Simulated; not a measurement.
# La2Te2, PBE with spin-orbit coupling: a self-consistent calculation at fixed positions

Program: an electronic-structure code (development build), plane waves with its own PAW datasets. The cell is strained, with displaced atoms. It was generated, and needn't be a real material.

## Input

Lengths are in Å, energies in eV and positions fractional. Keys for the starting density, mixing and convergence are left out.

```yaml
crystal:
  lattice:
    - [-3.167009, -0.029556, 3.207065]
    - [3.136517, 0.032159, 3.176573]
    - [0.061715, 6.353017, 0.002604]
  atoms:
    - { symbol: La, position: [0.018681, 0.986527, 0.026781] }
    - { symbol: La, position: [0.486477, 0.499882, 0.48321] }
    - { symbol: Te, position: [0.070538, 0.05394, 0.494312] }
    - { symbol: Te, position: [0.571744, 0.414199, 0.005054] }
kpoints:
  mp_grid: { grid: [4, 4, 3], shift: [0.5, 0.5, 0.5] }
magnetization:
  noncollinear: true
  spin_orbit: true
scf:
  occupations: { method: fermi_dirac }
hamiltonian:
  pseudopotentials: { kind: paw_fr }
  xc: pbe
basis:
  ecutwfc: 420
```

## Result

- Free energy: -26480.9633 eV per cell, -6620.2408 eV per atom (its zero depends on the PAW datasets)
- Energy extrapolated to zero smearing: -26480.9193 eV per cell
- Valence electrons: 54
- k-points at the start of the run: 24
- Spin: spinor wavefunctions, with every site's spin moment under 0.01 μB

Electrons near each atom are the smooth valence density's integral over a sphere (radii in Å: La 1.40, Te 1.40). The spheres may overlap, only waves up to 11 Å⁻¹ are summed, and the values aren't ionic charges.

| Atom | Electrons |
|---|---|
| La 1 | 8.33 |
| La 2 | 8.33 |
| Te 3 | 14.37 |
| Te 4 | 14.35 |

Long-wave Fourier components of the smooth valence density, as its integral over the cell times exp(-iG·r), in electrons:

| h k l | d, Å | Re | Im |
|---|---|---|---|
| 0 0 1 | 6.352 | -0.06 | -3.29 |
| 1 0 0 | 4.507 | 0.02 | -1.29 |
| 0 1 0 | 4.463 | 1.02 | -9.92 |
| 1 0 -1 | 3.699 | -9.09 | 9.84 |
| 0 1 1 | 3.677 | -9.45 | -1.96 |
| 1 0 1 | 3.653 | -9.45 | 9.00 |
| 0 1 -1 | 3.627 | -8.97 | -1.13 |
| 1 1 0 | 3.192 | 25.7 | -5.87 |
| 0 0 2 | 3.176 | 28.1 | -0.46 |
| 1 -1 0 | 3.151 | 23.7 | -9.70 |
| 1 1 1 | 2.853 | 2.42 | 5.14 |
| 1 1 -1 | 2.851 | 2.79 | 8.22 |
| 1 -1 -1 | 2.845 | -3.77 | -6.06 |
| 1 -1 1 | 2.801 | -4.43 | -8.87 |

This state isn't known to be the ground state.
